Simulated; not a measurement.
# O4H2Nb2, PBE with spin-orbit coupling: a self-consistent calculation at fixed positions

Program: an electronic-structure code (development build), plane waves with its own PAW datasets. The cell is a known structure type with other elements put in, at an estimated volume. It was generated, and needn't be a real material.

## Input

Lengths are in Å, energies in eV and positions fractional. Keys for the starting density, mixing and convergence are left out.

```yaml
crystal:
  lattice:
    - [5.08081, 0.0, 0.0]
    - [0.0, 4.516739, 0.0]
    - [0.0, 0.0, 3.089358]
  atoms:
    - { symbol: O, position: [0.616, 0.991, 0.0] }
    - { symbol: O, position: [0.116, 0.009, 0.5] }
    - { symbol: H, position: [0.492, 0.178, 0.0] }
    - { symbol: H, position: [0.992, 0.822, 0.5] }
    - { symbol: Nb, position: [0.0, 0.25, 0.0], spin: 1, spin_axis: [0.0, 0.0, 1.0] }
    - { symbol: Nb, position: [0.5, 0.75, 0.5], spin: 1, spin_axis: [0.0, 0.0, 1.0] }
    - { symbol: O, position: [0.306, 0.486, 0.0] }
    - { symbol: O, position: [0.806, 0.514, 0.5] }
kpoints:
  mp_grid: { grid: [4, 4, 6], shift: [0.5, 0.5, 0.5] }
magnetization:
  noncollinear: true
  spin_orbit: true
scf:
  occupations: { method: fermi_dirac, width: 0.0598 }
hamiltonian:
  pseudopotentials: { kind: paw_fr }
  xc: pbe
basis:
  ecutwfc: 420
```

## Result

- Free energy: -11408.5241 eV per cell, -1426.0655 eV per atom (its zero depends on the PAW datasets)
- Energy extrapolated to zero smearing: -11408.5011 eV per cell
- Valence electrons: 52
- k-points at the start of the run: 24
- Spin: spinor wavefunctions, with every site's spin moment under 0.01 μB

Electrons near each atom are the smooth valence density's integral over a sphere (radii in Å: O 0.95, H 0.66, Nb 1.40). The spheres may overlap, only waves up to 11 Å⁻¹ are summed, and the values aren't ionic charges.

| Atom | Electrons |
|---|---|
| O 1 | 5.99 |
| O 2 | 5.99 |
| H 3 | 0.88 |
| H 4 | 0.88 |
| Nb 5 | 12.12 |
| Nb 6 | 12.12 |
| O 7 | 5.80 |
| O 8 | 5.80 |

Long-wave Fourier components of the smooth valence density, as its integral over the cell times exp(-iG·r), in electrons:

| h k l | d, Å | Re | Im |
|---|---|---|---|
| 0 1 0 | 4.517 | 0.53 | 0.00 |
| 1 1 0 | 3.376 | -1.19 | -14.4 |
| 1 -1 0 | 3.376 | 1.19 | 14.4 |
| 1 0 1 | 2.640 | 1.96 | -2.32 |
| 1 0 -1 | 2.640 | 1.96 | -2.32 |
| 0 1 1 | 2.550 | 0.00 | -12.3 |
| 0 1 -1 | 2.550 | 0.00 | -12.3 |
| 2 0 0 | 2.540 | 6.95 | -2.74 |
| 1 1 1 | 2.279 | -3.25 | 11.3 |
| 1 1 -1 | 2.279 | -3.25 | 11.3 |
| 1 -1 1 | 2.279 | -3.25 | 11.3 |
| 1 -1 -1 | 2.279 | -3.25 | 11.3 |
| 0 2 0 | 2.258 | 4.23 | 0.00 |
| 2 1 0 | 2.214 | 6.39 | -11.3 |

This state isn't known to be the ground state.
